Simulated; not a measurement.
# F10Rb4Sb2As, a composed functional: a self-consistent calculation at fixed positions

Program: an electronic-structure code (development build), plane waves with its own PAW datasets. The cell is a crystal's, with a point defect. It was generated, and needn't be a real material.

## Input

Lengths are in Å, energies in eV and positions fractional. Keys for the starting density, mixing and convergence are left out.

```yaml
crystal:
  lattice:
    - [6.663877, -0.044761, -0.029426]
    - [3.380936, -7.258395, -0.058386]
    - [0.03059, -0.041475, -6.771585]
  atoms:
    - { symbol: F, position: [0.330719, 0.781113, 0.028402] }
    - { symbol: F, position: [0.673252, 0.212467, 0.521848] }
    - { symbol: F, position: [0.112334, 0.231631, 0.974087] }
    - { symbol: F, position: [0.895211, 0.780968, 0.476144] }
    - { symbol: F, position: [0.655366, 0.232389, 0.973494] }
    - { symbol: F, position: [0.329242, 0.779023, 0.471014] }
    - { symbol: F, position: [0.88011, 0.781802, 0.029584] }
    - { symbol: F, position: [0.105103, 0.218619, 0.518612] }
    - { symbol: Rb, position: [0.579536, 0.846414, 0.747719] }
    - { symbol: Rb, position: [0.42188, 0.15714, 0.251862] }
    - { symbol: Rb, position: [0.245335, 0.502897, 0.746591] }
    - { symbol: Rb, position: [0.756904, 0.497012, 0.26125] }
    - { symbol: Sb, position: [0.915327, 0.182968, 0.755488] }
    - { symbol: Sb, position: [0.083274, 0.819904, 0.246249] }
    - { symbol: F, position: [0.761106, 0.475733, 0.743736] }
    - { symbol: F, position: [0.235573, 0.516682, 0.251421] }
    - { symbol: As, position: [0.103835, 0.906801, 0.907746] }
kpoints:
  mp_grid: { grid: [3, 3, 3], shift: [0.0, 0.5, 0.5] }
magnetization:
  spin_polarized: false
scf:
  occupations: { method: fermi_dirac, width: 0.0134 }
  lower_state_search: "off"
hamiltonian:
  pseudopotentials: { kind: paw }
  xc:
    exchange: { pbe: { weight: 1.0, kappa: 0.952, mu: 0.2145 } }
    correlation: lda
basis:
  ecutwfc: 420
```

## Result

- Free energy: -39391.5262 eV per cell, -2317.1486 eV per atom (its zero depends on the PAW datasets)
- Energy extrapolated to zero smearing: -39391.5215 eV per cell
- Valence electrons: 151
- k-points at the start of the run: 14
- Spin: not polarised

Electrons near each atom are the smooth valence density's integral over a sphere (radii in Å: F 0.96, Rb 1.40, Sb 1.40, As 1.40). The spheres may overlap, only waves up to 11 Å⁻¹ are summed, and the values aren't ionic charges.

| Atom | Electrons |
|---|---|
| F 1 | 6.95 |
| F 2 | 6.70 |
| F 3 | 6.72 |
| F 4 | 6.72 |
| F 5 | 6.71 |
| F 6 | 6.71 |
| F 7 | 6.75 |
| F 8 | 6.72 |
| Rb 9 | 7.51 |
| Rb 10 | 7.51 |
| Rb 11 | 7.47 |
| Rb 12 | 7.45 |
| Sb 13 | 13.23 |
| Sb 14 | 13.19 |
| F 15 | 6.71 |
| F 16 | 6.70 |
| As 17 | 15.60 |

Long-wave Fourier components of the smooth valence density, as its integral over the cell times exp(-iG·r), in electrons:

| h k l | d, Å | Re | Im |
|---|---|---|---|
| 0 1 0 | 7.235 | 12.1 | 6.81 |
| 0 0 1 | 6.771 | 10.6 | 6.82 |
| 1 1 0 | 6.083 | 29.0 | -0.29 |
| 1 0 0 | 6.022 | 28.8 | -7.91 |
| 0 1 1 | 4.974 | 24.8 | 10.8 |
| 0 1 -1 | 4.914 | -7.37 | -0.28 |
| 1 1 1 | 4.555 | 29.9 | 6.86 |
| 1 0 1 | 4.506 | -6.90 | -1.59 |
| 1 1 -1 | 4.496 | -10.6 | -7.22 |
| 1 0 -1 | 4.493 | 22.3 | -11.6 |
| 1 2 0 | 3.932 | -0.94 | 6.38 |
| 1 -1 0 | 3.882 | -6.38 | -11.1 |
| 0 2 0 | 3.618 | -35.0 | 12.5 |
| 1 2 1 | 3.423 | 33.2 | 7.88 |

This state isn't known to be the ground state.
